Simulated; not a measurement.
# Cs2Cl6Re, a composed functional: a self-consistent calculation at fixed positions

Program: an electronic-structure code (development build), plane waves with its own PAW datasets. The cell is disordered. It was generated, and needn't be a real material.

## Input

Lengths are in Å, energies in eV and positions fractional. Keys for the starting density, mixing and convergence are left out.

```yaml
crystal:
  lattice:
    - [6.671212, 0.166812, -1.363418]
    - [-1.052406, 7.575703, 0.254342]
    - [-0.705621, 0.850584, 6.027359]
  atoms:
    - { symbol: Cs, position: [0.747475, 0.969792, 0.37194] }
    - { symbol: Cs, position: [0.172195, 0.509758, 0.603168] }
    - { symbol: Cl, position: [0.506218, 0.165008, 0.803731] }
    - { symbol: Cl, position: [0.381754, 0.640871, 0.143727] }
    - { symbol: Cl, position: [0.14053, 0.29359, 0.1426] }
    - { symbol: Cl, position: [0.148488, 0.063773, 0.859043] }
    - { symbol: Cl, position: [0.531076, 0.833281, 0.832814] }
    - { symbol: Cl, position: [0.65317, 0.37088, 0.506618] }
    - { symbol: Re, position: [0.941652, 0.715269, 0.981952] }
kpoints:
  mp_grid: { grid: [3, 3, 3], shift: [0.0, 0.5, 0.0] }
magnetization:
  spin_polarized: false
scf:
  occupations: { method: methfessel_paxton, width: 0.0821 }
  lower_state_search: "off"
hamiltonian:
  pseudopotentials: { kind: paw }
  xc:
    exchange: { pbe: { weight: 1.0, kappa: 0.86, mu: 0.1518 } }
    correlation: { pbe: { weight: 1.0, beta: 0.0527 } }
basis:
  ecutwfc: 420
```

## Result

- Free energy: -28397.3219 eV per cell, -3155.2580 eV per atom (its zero depends on the PAW datasets)
- Energy extrapolated to zero smearing: -28397.3207 eV per cell
- Valence electrons: 75
- k-points at the start of the run: 14
- Spin: not polarised

Electrons near each atom are the smooth valence density's integral over a sphere (radii in Å: Cs 1.40, Cl 1.28, Re 1.40). The spheres may overlap, only waves up to 11 Å⁻¹ are summed, and the values aren't ionic charges.

| Atom | Electrons |
|---|---|
| Cs 1 | 6.69 |
| Cs 2 | 6.70 |
| Cl 3 | 6.05 |
| Cl 4 | 6.07 |
| Cl 5 | 6.07 |
| Cl 6 | 6.02 |
| Cl 7 | 6.08 |
| Cl 8 | 6.06 |
| Re 9 | 12.88 |

Long-wave Fourier components of the smooth valence density, as the integral over the cell of the density times exp(-iG·r), in electrons:

| h k l | d, Å | Re | Im |
|---|---|---|---|
| 0 1 0 | 7.504 | -1.00 | 6.53 |
| 1 0 0 | 6.470 | 2.72 | -1.87 |
| 0 0 1 | 5.759 | 12.6 | 6.70 |
| 1 0 -1 | 5.104 | 6.63 | -3.54 |
| 1 -1 0 | 5.064 | 1.47 | 1.63 |
| 0 1 1 | 4.965 | 4.89 | 17.6 |
| 1 1 0 | 4.751 | -8.79 | 11.9 |
| 1 -1 -1 | 4.655 | -4.86 | -2.91 |
| 0 1 -1 | 4.254 | 3.48 | 7.42 |
| 1 1 -1 | 3.888 | -9.76 | 3.06 |
| 1 0 1 | 3.788 | 9.52 | -9.38 |
| 0 2 0 | 3.752 | -7.09 | -3.80 |
| 1 1 1 | 3.476 | -8.13 | -5.78 |
| 0 2 1 | 3.400 | -13.3 | -9.86 |

This state isn't known to be the ground state.
